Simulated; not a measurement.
# Zn16Se15, r2SCAN: a self-consistent calculation at fixed positions

Program: an electronic-structure code (development build), plane waves with its own PAW datasets. The cell is a crystal's, with a point defect. It was generated, and needn't be a real material.

## Input

Lengths are in Å, energies in eV and positions fractional. Keys for the starting density, mixing and convergence are left out.

```yaml
crystal:
  lattice:
    - [-5.71189283, 5.71189283, 5.71189283]
    - [5.71189283, -5.71189283, 5.71189283]
    - [5.71189283, 5.71189283, -5.71189283]
  atoms:
    - { symbol: Zn, position: [0.0, 0.0, 0.0], spin: 0.25 }
    - { symbol: Zn, position: [0.0, 0.25, 0.75], spin: 0.25 }
    - { symbol: Zn, position: [0.0, 0.5, 0.5] }
    - { symbol: Zn, position: [0.0, 0.75, 0.25] }
    - { symbol: Zn, position: [0.25, 0.0, 0.75], spin: 0.25 }
    - { symbol: Zn, position: [0.25, 0.25, 0.5] }
    - { symbol: Zn, position: [0.25, 0.5, 0.25] }
    - { symbol: Zn, position: [0.25, 0.75, 0.0] }
    - { symbol: Zn, position: [0.5, 0.0, 0.5] }
    - { symbol: Zn, position: [0.5, 0.25, 0.25] }
    - { symbol: Zn, position: [0.5, 0.5, 0.0] }
    - { symbol: Zn, position: [0.5, 0.75, 0.75] }
    - { symbol: Zn, position: [0.75, 0.0, 0.25] }
    - { symbol: Zn, position: [0.75, 0.25, 0.0] }
    - { symbol: Zn, position: [0.75, 0.5, 0.75] }
    - { symbol: Zn, position: [0.75, 0.75, 0.5], spin: 0.25 }
    - { symbol: Se, position: [0.25, 0.25, 0.25] }
    - { symbol: Se, position: [0.25, 0.5, 0.0] }
    - { symbol: Se, position: [0.25, 0.75, 0.75] }
    - { symbol: Se, position: [0.25, 0.0, 0.5] }
    - { symbol: Se, position: [0.5, 0.25, 0.0] }
    - { symbol: Se, position: [0.5, 0.5, 0.75] }
    - { symbol: Se, position: [0.5, 0.75, 0.5] }
    - { symbol: Se, position: [0.5, 0.0, 0.25] }
    - { symbol: Se, position: [0.75, 0.25, 0.75] }
    - { symbol: Se, position: [0.75, 0.5, 0.5] }
    - { symbol: Se, position: [0.75, 0.75, 0.25] }
    - { symbol: Se, position: [0.75, 0.0, 0.0] }
    - { symbol: Se, position: [0.0, 0.25, 0.5] }
    - { symbol: Se, position: [0.0, 0.5, 0.25] }
    - { symbol: Se, position: [0.0, 0.75, 0.0] }
kpoints:
  mp_grid: { grid: [3, 3, 3], shift: [0.0, 0.0, 0.0] }
magnetization:
  spin_polarized: true
scf:
  occupations: { method: fermi_dirac }
hamiltonian:
  pseudopotentials: { kind: paw }
  xc: r2scan
basis:
  ecutwfc: 500
total_charge: 1
```

## Result

- Free energy: -135412.1415 eV per cell, -4368.1336 eV per atom (its zero depends on the PAW datasets)
- Energy extrapolated to zero smearing: -135412.1266 eV per cell
- Valence electrons: 431
- k-points at the start of the run: 4
- Spin: collinear

Electrons near each atom are the smooth valence density's integral over a sphere (radii in Å: Zn 1.40, Se 1.40). The spheres may overlap, only waves up to 11 Å⁻¹ are summed, and the values aren't ionic charges. The spin moments are the program's own, from other spheres that don't overlap.

| Atom | Electrons | Spin moment, μB |
|---|---|---|
| Zn 1 | 11.07 | 0.03 |
| Zn 2 | 11.07 | 0.03 |
| Zn 3 | 11.24 | 0.00 |
| Zn 4 | 11.24 | 0.00 |
| Zn 5 | 11.07 | 0.03 |
| Zn 6 | 11.24 | 0.00 |
| Zn 7 | 11.24 | 0.00 |
| Zn 8 | 11.24 | 0.00 |
| Zn 9 | 11.24 | 0.00 |
| Zn 10 | 11.24 | 0.00 |
| Zn 11 | 11.24 | 0.00 |
| Zn 12 | 11.24 | 0.00 |
| Zn 13 | 11.24 | 0.00 |
| Zn 14 | 11.24 | 0.00 |
| Zn 15 | 11.24 | 0.00 |
| Zn 16 | 11.07 | 0.03 |
| Se 17 | 15.14 | 0.01 |
| Se 18 | 15.14 | 0.01 |
| Se 19 | 15.14 | 0.01 |
| Se 20 | 15.14 | 0.01 |
| Se 21 | 15.14 | 0.01 |
| Se 22 | 15.15 | 0.01 |
| Se 23 | 15.14 | 0.01 |
| Se 24 | 15.15 | 0.01 |
| Se 25 | 15.14 | 0.01 |
| Se 26 | 15.14 | 0.01 |
| Se 27 | 15.14 | 0.01 |
| Se 28 | 15.14 | 0.01 |
| Se 29 | 15.14 | 0.01 |
| Se 30 | 15.15 | 0.01 |
| Se 31 | 15.14 | 0.01 |

Long-wave Fourier components of the smooth valence density, as its integral over the cell times exp(-iG·r), in electrons:

| h k l | d, Å | Re | Im |
|---|---|---|---|
| 0 0 1 | 8.078 | 0.00 | -15.1 |
| 0 1 0 | 8.078 | -15.1 | 0.00 |
| 0 1 -1 | 8.078 | 0.00 | 15.1 |
| 1 0 0 | 8.078 | -15.1 | 0.00 |
| 1 0 -1 | 8.078 | 0.00 | 15.1 |
| 1 -1 0 | 8.078 | -15.1 | 0.00 |
| 1 1 -1 | 5.712 | 0.00 | 14.3 |
| 1 -1 1 | 5.712 | 0.00 | -14.3 |
| 1 -1 -1 | 5.712 | 0.00 | 14.3 |
| 0 1 1 | 4.664 | -0.04 | -13.6 |
| 0 1 -2 | 4.664 | 13.6 | -0.04 |
| 0 2 -1 | 4.664 | -0.04 | 13.6 |
| 1 0 1 | 4.664 | -0.04 | -13.6 |
| 1 1 0 | 4.664 | -13.6 | 0.04 |

This state isn't known to be the ground state.
